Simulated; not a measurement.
# Na2BeAs2, BLYP: a self-consistent calculation at fixed positions

Program: an electronic-structure code (development build), plane waves with its own PAW datasets. The cell is a crystal's, with a point defect. It was generated, and needn't be a real material.

## Input

Lengths are in Å, energies in eV and positions fractional. Keys for the starting density, mixing and convergence are left out.

```yaml
crystal:
  lattice:
    - [3.888591, 0.070031, 0.067959]
    - [-1.883647, 3.247816, 0.011065]
    - [0.159188, 0.121836, 9.188692]
  atoms:
    - { symbol: Na, position: [0.003211, 0.991649, 0.005708] }
    - { symbol: Na, position: [0.976779, 0.990998, 0.509704] }
    - { symbol: Be, position: [0.657671, 0.328634, 0.247824] }
    - { symbol: As, position: [0.398187, 0.726016, 0.247597] }
    - { symbol: As, position: [0.661352, 0.314938, 0.753874] }
kpoints:
  mp_grid: { grid: [5, 6, 2], shift: [0.0, 0.0, 0.0] }
magnetization:
  spin_polarized: false
scf:
  occupations: { method: fermi_dirac, width: 0.0394 }
  lower_state_search: "off"
hamiltonian:
  pseudopotentials: { kind: paw }
  xc: blyp
basis:
  ecutwfc: 420
```

## Result

- Free energy: -12806.3226 eV per cell, -2561.2645 eV per atom (its zero depends on the PAW datasets)
- Energy extrapolated to zero smearing: -12806.3173 eV per cell
- Valence electrons: 50
- k-points at the start of the run: 32
- Spin: not polarised

Electrons near each atom are the smooth valence density's integral over a sphere (radii in Å: Na 1.40, Be 1.31, As 1.40). The spheres may overlap, only waves up to 11 Å⁻¹ are summed, and the values aren't ionic charges.

| Atom | Electrons |
|---|---|
| Na 1 | 8.26 |
| Na 2 | 8.23 |
| Be 3 | 2.17 |
| As 4 | 14.35 |
| As 5 | 13.67 |

Long-wave Fourier components of the smooth valence density, as its integral over the cell times exp(-iG·r), in electrons:

| h k l | d, Å | Re | Im |
|---|---|---|---|
| 0 0 1 | 9.182 | 0.60 | -1.56 |
| 0 0 2 | 4.591 | -10.9 | -1.29 |
| 1 0 0 | 3.397 | -1.14 | 4.18 |
| 1 -1 0 | 3.292 | 2.24 | 0.23 |
| 0 1 0 | 3.280 | 7.61 | 0.96 |
| 1 0 1 | 3.231 | -15.0 | 2.53 |
| 1 0 -1 | 3.142 | 14.4 | -4.47 |
| 0 1 1 | 3.115 | 19.1 | -2.24 |
| 1 -1 1 | 3.114 | 16.9 | -1.70 |
| 1 -1 -1 | 3.083 | -17.2 | -0.63 |
| 0 1 -1 | 3.064 | -19.1 | 2.00 |
| 0 0 3 | 3.061 | -1.14 | 1.46 |
| 1 0 2 | 2.789 | 25.3 | -3.11 |
| 0 1 2 | 2.703 | 18.7 | -1.07 |

This state isn't known to be the ground state.
